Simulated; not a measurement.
# Os4S8, PBE: a self-consistent calculation at fixed positions

Program: an electronic-structure code (development build), plane waves with its own PAW datasets. The cell is a known structure type with other elements put in, then strained and with its atoms displaced. It was generated, and needn't be a real material. It carries a charge of +1 e.

## Input

Lengths are in Å, energies in eV and positions fractional. Keys for the starting density, mixing and convergence are left out.

```yaml
crystal:
  lattice:
    - [5.778134, 0.079837, -0.051654]
    - [0.079837, 5.569367, 0.014793]
    - [-0.051654, 0.014793, 5.41714]
  atoms:
    - { symbol: Os, position: [0.969139, 0.997802, 0.999688] }
    - { symbol: Os, position: [0.481673, 0.999192, 0.503823] }
    - { symbol: Os, position: [0.503052, 0.503969, 0.986474] }
    - { symbol: Os, position: [0.002154, 0.486675, 0.512366] }
    - { symbol: S, position: [0.373778, 0.384625, 0.386262] }
    - { symbol: S, position: [0.122141, 0.610559, 0.88737] }
    - { symbol: S, position: [0.881121, 0.111066, 0.615329] }
    - { symbol: S, position: [0.610269, 0.893738, 0.133994] }
    - { symbol: S, position: [0.611769, 0.607852, 0.608587] }
    - { symbol: S, position: [0.879639, 0.384574, 0.092101] }
    - { symbol: S, position: [0.122299, 0.892461, 0.38163] }
    - { symbol: S, position: [0.379027, 0.132911, 0.87772] }
kpoints:
  mp_grid: { grid: [3, 3, 4], shift: [0.5, 0.5, 0.0] }
magnetization:
  spin_polarized: false
scf:
  occupations: { method: fermi_dirac, width: 0.0662 }
  lower_state_search: "off"
hamiltonian:
  pseudopotentials: { kind: paw }
  xc: pbe
total_charge: 1
basis:
  ecutwfc: 420
```

## Result

- Free energy: -52772.2107 eV per cell, -4397.6842 eV per atom (its zero depends on the PAW datasets)
- Energy extrapolated to zero smearing: -52772.1601 eV per cell
- Valence electrons: 111
- k-points at the start of the run: 19
- Spin: not polarised

Electrons near each atom are the smooth valence density's integral over a sphere (radii in Å: Os 1.40, S 1.32). The spheres may overlap, only waves up to 11 Å⁻¹ are summed, and the values aren't ionic charges.

| Atom | Electrons |
|---|---|
| Os 1 | 15.30 |
| Os 2 | 15.41 |
| Os 3 | 15.32 |
| Os 4 | 15.18 |
| S 5 | 5.72 |
| S 6 | 5.76 |
| S 7 | 5.77 |
| S 8 | 5.74 |
| S 9 | 5.76 |
| S 10 | 5.73 |
| S 11 | 5.70 |
| S 12 | 5.67 |

Long-wave Fourier components of the smooth valence density, as the integral over the cell of the density times exp(-iG·r), in electrons:

| h k l | d, Å | Re | Im |
|---|---|---|---|
| 1 0 0 | 5.776 | -0.44 | 0.48 |
| 0 1 0 | 5.568 | -0.15 | -1.48 |
| 0 0 1 | 5.416 | -0.15 | 2.58 |
| 1 1 0 | 4.066 | 0.00 | -0.07 |
| 1 0 -1 | 3.988 | 0.39 | 3.90 |
| 1 -1 0 | 3.953 | 0.17 | 2.20 |
| 1 0 1 | 3.915 | 0.34 | 4.03 |
| 0 1 1 | 3.894 | 0.15 | -1.62 |
| 0 1 -1 | 3.871 | -1.48 | 3.13 |
| 1 1 -1 | 3.266 | 29.8 | 3.41 |
| 1 1 1 | 3.238 | 29.5 | 3.70 |
| 1 -1 -1 | 3.219 | 28.6 | 1.70 |
| 1 -1 1 | 3.168 | 28.7 | 1.69 |
| 2 0 0 | 2.888 | 35.5 | 4.85 |

This state isn't known to be the ground state.
